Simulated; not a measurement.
# Si4, revPBE: a self-consistent calculation at fixed positions

Program: an electronic-structure code (development build), plane waves with its own PAW datasets. The cell is a known structure type with other elements put in, then strained and with its atoms displaced. It was generated, and needn't be a real material.

## Input

Lengths are in Å, energies in eV and positions fractional. Keys for the starting density, mixing and convergence are left out.

```yaml
crystal:
  lattice:
    - [-2.184506, 0.029341, 3.720943]
    - [-0.028672, -4.387859, -0.051588]
    - [2.204044, 0.057975, 3.732471]
  atoms:
    - { symbol: Si, position: [0.141143, 0.904904, 0.151021] }
    - { symbol: Si, position: [0.640716, 0.587959, 0.638574] }
    - { symbol: Si, position: [0.853377, 0.067117, 0.845837] }
    - { symbol: Si, position: [0.380218, 0.38745, 0.332974] }
kpoints:
  mp_grid: { grid: [5, 4, 5], shift: [0.0, 0.0, 0.5] }
magnetization:
  spin_polarized: false
scf:
  occupations: { method: fermi_dirac, width: 0.0546 }
  lower_state_search: "off"
hamiltonian:
  pseudopotentials: { kind: paw }
  xc: revpbe
basis:
  ecutwfc: 420
```

## Result

- Free energy: -2549.7513 eV per cell, -637.4378 eV per atom (its zero depends on the PAW datasets)
- Energy extrapolated to zero smearing: -2549.7407 eV per cell
- Valence electrons: 16
- k-points at the start of the run: 51
- Spin: not polarised

Electrons near each atom are the smooth valence density's integral over a sphere (radii in Å: Si 1.40). The spheres may overlap, only waves up to 11 Å⁻¹ are summed, and the values aren't ionic charges.

| Atom | Electrons |
|---|---|
| Si 1 | 3.32 |
| Si 2 | 3.34 |
| Si 3 | 3.33 |
| Si 4 | 3.33 |

Long-wave Fourier components of the smooth valence density, as its integral over the cell times exp(-iG·r), in electrons:

| h k l | d, Å | Re | Im |
|---|---|---|---|
| 0 1 0 | 4.387 | 0.28 | 0.06 |
| 0 0 1 | 3.790 | 0.02 | -0.16 |
| 1 0 0 | 3.773 | -0.22 | 0.20 |
| 1 0 1 | 3.726 | -1.63 | -0.04 |
| 0 1 -1 | 2.901 | 2.01 | -0.01 |
| 1 -1 1 | 2.873 | -2.06 | 0.12 |
| 1 -1 0 | 2.861 | 2.01 | -0.28 |
| 1 1 0 | 2.860 | 1.85 | 0.18 |
| 0 1 1 | 2.836 | 1.51 | 0.14 |
| 1 1 1 | 2.808 | 1.61 | 0.17 |
| 1 0 -1 | 2.194 | 0.75 | -0.06 |
| 0 2 0 | 2.193 | 0.33 | 0.05 |
| 1 0 2 | 2.166 | -0.01 | 0.03 |
| 2 0 1 | 2.157 | -0.03 | -0.03 |

This state isn't known to be the ground state.
